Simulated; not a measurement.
# FBe, r2SCAN: a self-consistent calculation at fixed positions

Program: an electronic-structure code (development build), plane waves with its own PAW datasets. The cell is a known structure type with other elements put in, at an estimated volume. It was generated, and needn't be a real material.

## Input

Lengths are in Å, energies in eV and positions fractional. Keys for the starting density, mixing and convergence are left out.

```yaml
crystal:
  lattice:
    - [0.0, 2.144893, 2.144893]
    - [2.144893, 0.0, 2.144893]
    - [2.144893, 2.144893, 0.0]
  atoms:
    - { symbol: F, position: [0.5, 0.5, 0.5] }
    - { symbol: Be, position: [0.0, 0.0, 0.0] }
kpoints:
  mp_grid: { grid: [7, 7, 7], shift: [0.0, 0.0, 0.0] }
magnetization:
  spin_polarized: false
scf:
  occupations: { method: fermi_dirac, width: 0.1278 }
  lower_state_search: "off"
hamiltonian:
  pseudopotentials: { kind: paw }
  xc: r2scan
basis:
  ecutwfc: 500
```

## Result

- Free energy: -901.2404 eV per cell, -450.6202 eV per atom (its zero depends on the PAW datasets)
- Energy extrapolated to zero smearing: -901.2273 eV per cell
- Valence electrons: 9
- k-points at the start of the run: 20
- Spin: not polarised

Electrons near each atom are the smooth valence density's integral over a sphere (radii in Å: F 0.96, Be 1.31). The spheres may overlap, only waves up to 11 Å⁻¹ are summed, and the values aren't ionic charges.

| Atom | Electrons |
|---|---|
| F 1 | 6.70 |
| Be 2 | 1.40 |

Long-wave Fourier components of the smooth valence density, as its integral over the cell times exp(-iG·r), in electrons:

| h k l | d, Å | Re | Im |
|---|---|---|---|
| 0 0 1 | 2.477 | -4.66 | 0.00 |
| 0 1 0 | 2.477 | -4.66 | 0.00 |
| 1 0 0 | 2.477 | -4.66 | 0.00 |
| 1 1 1 | 2.477 | -4.66 | 0.00 |
| 0 1 1 | 2.145 | 4.26 | 0.00 |
| 1 0 1 | 2.145 | 4.26 | 0.00 |
| 1 1 0 | 2.145 | 4.26 | 0.00 |
| 0 1 -1 | 1.517 | 2.65 | 0.00 |
| 1 0 -1 | 1.517 | 2.65 | 0.00 |
| 1 1 2 | 1.517 | 2.65 | 0.00 |
| 1 -1 0 | 1.517 | 2.65 | 0.00 |
| 1 2 1 | 1.517 | 2.65 | 0.00 |
| 2 1 1 | 1.517 | 2.65 | 0.00 |
| 0 1 2 | 1.293 | -2.01 | 0.00 |

This state isn't known to be the ground state.
